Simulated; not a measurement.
# Cl2B2N2H10, r2SCAN: a self-consistent calculation at fixed positions

Program: an electronic-structure code (development build), plane waves with its own PAW datasets. The cell is strained, with displaced atoms. It was generated, and needn't be a real material.

## Input

Lengths are in Å, energies in eV and positions fractional. Keys for the starting density, mixing and convergence are left out.

```yaml
crystal:
  lattice:
    - [3.369134, 2.937863, 0.021114]
    - [3.486519, -3.070704, -0.00095]
    - [-0.024942, -0.030886, -8.428611]
  atoms:
    - { symbol: Cl, position: [0.650753, 0.360353, 0.156837] }
    - { symbol: Cl, position: [0.346029, 0.665501, 0.653406] }
    - { symbol: B, position: [0.852537, 0.138809, 0.974882] }
    - { symbol: B, position: [0.135649, 0.854951, 0.477573] }
    - { symbol: "N", position: [0.098584, 0.894378, 0.047071] }
    - { symbol: "N", position: [0.900406, 0.115093, 0.546482] }
    - { symbol: H, position: [0.970317, 0.312021, 0.909578] }
    - { symbol: H, position: [0.028082, 0.678766, 0.401427] }
    - { symbol: H, position: [0.673781, 0.034855, 0.906998] }
    - { symbol: H, position: [0.315732, 0.968354, 0.407509] }
    - { symbol: H, position: [0.214358, 0.786635, 0.953322] }
    - { symbol: H, position: [0.78246, 0.21018, 0.450578] }
    - { symbol: H, position: [0.010922, 0.745345, 0.112651] }
    - { symbol: H, position: [0.995061, 0.251216, 0.619317] }
    - { symbol: H, position: [0.248515, 0.98988, 0.114418] }
    - { symbol: H, position: [0.746043, 0.012338, 0.617189] }
kpoints:
  mp_grid: { grid: [4, 4, 2], shift: [0.0, 0.0, 0.0] }
magnetization:
  spin_polarized: false
scf:
  occupations: { method: fermi_dirac }
  lower_state_search: "off"
hamiltonian:
  pseudopotentials: { kind: paw }
  xc: r2scan
basis:
  ecutwfc: 500
```

## Result

- Free energy: -3417.2061 eV per cell, -213.5754 eV per atom (its zero depends on the PAW datasets)
- Energy extrapolated to zero smearing: -3417.2061 eV per cell
- Valence electrons: 40
- k-points at the start of the run: 20
- Spin: not polarised

Electrons near each atom are the smooth valence density's integral over a sphere (radii in Å: Cl 1.28, B 1.15, N 1.02, H 0.66). The spheres may overlap, only waves up to 11 Å⁻¹ are summed, and the values aren't ionic charges.

| Atom | Electrons |
|---|---|
| Cl 1 | 6.26 |
| Cl 2 | 6.31 |
| B 3 | 3.61 |
| B 4 | 3.61 |
| N 5 | 5.60 |
| N 6 | 5.55 |
| H 7 | 0.84 |
| H 8 | 0.81 |
| H 9 | 0.86 |
| H 10 | 0.83 |
| H 11 | 0.90 |
| H 12 | 0.92 |
| H 13 | 0.97 |
| H 14 | 0.96 |
| H 15 | 0.94 |
| H 16 | 0.85 |

Long-wave Fourier components of the smooth valence density, as its integral over the cell times exp(-iG·r), in electrons:

| h k l | d, Å | Re | Im |
|---|---|---|---|
| 0 0 1 | 8.428 | -0.07 | -0.08 |
| 0 1 0 | 4.606 | 5.87 | 0.30 |
| 1 0 0 | 4.431 | 6.09 | 0.01 |
| 0 0 2 | 4.214 | 9.69 | -11.4 |
| 0 1 1 | 4.045 | -2.98 | -1.08 |
| 0 1 -1 | 4.039 | 2.75 | -2.25 |
| 1 0 -1 | 3.938 | -3.04 | 1.93 |
| 1 0 1 | 3.907 | 2.89 | 1.96 |
| 1 1 0 | 3.426 | 19.5 | -0.62 |
| 1 1 -1 | 3.180 | -0.18 | 0.53 |
| 1 1 1 | 3.167 | 0.13 | 0.45 |
| 0 1 2 | 3.112 | 8.76 | 1.31 |
| 0 1 -2 | 3.107 | 8.09 | -1.53 |
| 1 0 -2 | 3.068 | 8.66 | -1.22 |

This state isn't known to be the ground state.
